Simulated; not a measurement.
# Ni2SnV, PBE +U: a self-consistent calculation at fixed positions

Program: an electronic-structure code (development build), plane waves with its own PAW datasets. The cell matches entry 1522212 of the Crystallography Open Database, at 0.964 times its volume per atom.

## Input

Lengths are in Å, energies in eV and positions fractional. Keys for the starting density, mixing and convergence are left out.

```yaml
crystal:
  lattice:
    - [0.0, 2.98032575, 2.98032575]
    - [2.98032575, 0.0, 2.98032575]
    - [2.98032575, 2.98032575, 0.0]
  atoms:
    - { symbol: Ni, position: [0.25, 0.25, 0.25], spin: 2.0 }
    - { symbol: Ni, position: [0.75, 0.75, 0.75], spin: 2.0 }
    - { symbol: Sn, position: [0.0, 0.0, 0.0], spin: 0.0 }
    - { symbol: V, position: [0.5, 0.5, 0.5], spin: 2.0 }
kpoints:
  mp_grid: { grid: [5, 5, 5], shift: [0.0, 0.0, 0.0] }
magnetization:
  spin_polarized: true
scf:
  occupations: { method: methfessel_paxton, width: 0.0187 }
hamiltonian:
  pseudopotentials: { kind: paw }
  xc: pbe
  hubbard:
    projectors: all-electron-ortho-atomic
    sites:
      - { species: Ni, l: d, u_eff: 5.33 }
      - { species: V, l: d, u_eff: 4.3 }
basis:
  ecutwfc: 420
```

## Result

- Free energy: -20608.5603 eV per cell, -5152.1401 eV per atom (its zero depends on the PAW datasets)
- Energy extrapolated to zero smearing: -20608.5603 eV per cell
- Valence electrons: 63
- k-points at the start of the run: 63 (the crystal's symmetry wasn't imposed)
- Spin: collinear
- Total spin moment of the cell: about 2.8 μB

Electrons near each atom are the smooth valence density's integral over a sphere (radii in Å: Ni 1.38, Sn 1.40, V 1.40). The spheres may overlap, only waves up to 11 Å⁻¹ are summed, and the values aren't ionic charges. The spin moments are the program's own, from other spheres that don't overlap.

| Atom | Electrons | Spin moment, μB |
|---|---|---|
| Ni 1 | 18.11 | 0.05 |
| Ni 2 | 18.11 | 0.05 |
| Sn 3 | 12.71 | -0.03 |
| V 4 | 12.26 | 2.37 |

Long-wave Fourier components of the smooth valence density, as its integral over the cell times exp(-iG·r), in electrons:

| h k l | d, Å | Re | Im |
|---|---|---|---|
| 0 0 1 | 3.441 | -0.02 | 0.00 |
| 0 1 0 | 3.441 | -0.02 | 0.00 |
| 1 0 0 | 3.441 | -0.02 | 0.00 |
| 1 1 1 | 3.441 | -0.02 | 0.00 |
| 0 1 1 | 2.980 | -11.0 | 0.00 |
| 1 0 1 | 2.980 | -11.0 | 0.00 |
| 1 1 0 | 2.980 | -11.0 | 0.00 |
| 1 2 1 | 2.107 | 33.7 | 0.00 |
| 2 1 1 | 2.107 | 33.7 | 0.00 |
| 0 1 -1 | 2.107 | 33.7 | 0.00 |
| 1 0 -1 | 2.107 | 33.7 | 0.00 |
| 1 1 2 | 2.107 | 33.6 | 0.00 |
| 1 -1 0 | 2.107 | 33.6 | 0.00 |
| 1 1 -1 | 1.797 | -0.60 | 0.00 |

This state isn't known to be the ground state.
